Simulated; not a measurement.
# Cs2InNaF6, PBE: a self-consistent calculation at fixed positions

Program: an electronic-structure code (development build), plane waves with its own PAW datasets. The cell is strained, with displaced atoms. It was generated, and needn't be a real material.

## Input

Lengths are in Å, energies in eV and positions fractional. Keys for the starting density, mixing and convergence are left out.

```yaml
crystal:
  lattice:
    - [-0.054652, 4.516709, 4.389497]
    - [4.463973, -0.047543, 4.382388]
    - [4.459786, 4.505413, -0.043356]
  atoms:
    - { symbol: Cs, position: [0.278373, 0.258058, 0.21081] }
    - { symbol: Cs, position: [0.691881, 0.778896, 0.778465] }
    - { symbol: In, position: [0.975221, 0.000164, 0.994544] }
    - { symbol: Na, position: [0.491997, 0.488875, 0.501368] }
    - { symbol: F, position: [0.752092, 0.245902, 0.235943] }
    - { symbol: F, position: [0.191674, 0.819722, 0.233084] }
    - { symbol: F, position: [0.243415, 0.730448, 0.795583] }
    - { symbol: F, position: [0.758637, 0.24002, 0.767145] }
    - { symbol: F, position: [0.22393, 0.232059, 0.757775] }
    - { symbol: F, position: [0.765541, 0.747275, 0.226484] }
kpoints:
  mp_grid: { grid: [4, 4, 4], shift: [0.0, 0.0, 0.0] }
magnetization:
  spin_polarized: false
scf:
  occupations: { method: fermi_dirac }
  lower_state_search: "off"
hamiltonian:
  pseudopotentials: { kind: paw }
  xc: pbe
basis:
  ecutwfc: 420
```

## Result

- Free energy: -23286.2311 eV per cell, -2328.6231 eV per atom (its zero depends on the PAW datasets)
- Energy extrapolated to zero smearing: -23286.2311 eV per cell
- Valence electrons: 82
- k-points at the start of the run: 36
- Spin: not polarised

Electrons near each atom are the smooth valence density's integral over a sphere (radii in Å: Cs 1.40, In 1.40, Na 1.40, F 0.96). The spheres may overlap, only waves up to 11 Å⁻¹ are summed, and the values aren't ionic charges.

| Atom | Electrons |
|---|---|
| Cs 1 | 6.72 |
| Cs 2 | 6.71 |
| In 3 | 11.69 |
| Na 4 | 8.30 |
| F 5 | 6.69 |
| F 6 | 6.70 |
| F 7 | 6.70 |
| F 8 | 6.72 |
| F 9 | 6.70 |
| F 10 | 6.71 |

Long-wave Fourier components of the smooth valence density, as its integral over the cell times exp(-iG·r), in electrons:

| h k l | d, Å | Re | Im |
|---|---|---|---|
| 1 0 0 | 5.197 | 3.92 | 1.35 |
| 0 1 0 | 5.185 | 6.41 | -1.28 |
| 0 0 1 | 5.180 | 10.1 | 0.29 |
| 1 1 1 | 5.113 | 5.57 | 1.09 |
| 1 0 1 | 4.534 | 19.9 | -1.13 |
| 0 1 1 | 4.489 | 19.4 | 1.02 |
| 1 1 0 | 4.407 | 19.6 | 2.09 |
| 1 -1 0 | 3.211 | 11.2 | -0.71 |
| 0 1 -1 | 3.174 | 10.3 | 3.01 |
| 1 1 2 | 3.169 | 10.0 | 6.51 |
| 1 0 -1 | 3.163 | 9.43 | 2.39 |
| 2 1 1 | 3.147 | 9.90 | 1.06 |
| 1 2 1 | 3.127 | 9.31 | -3.53 |
| 1 -1 1 | 2.738 | -7.50 | -0.20 |

This state isn't known to be the ground state.
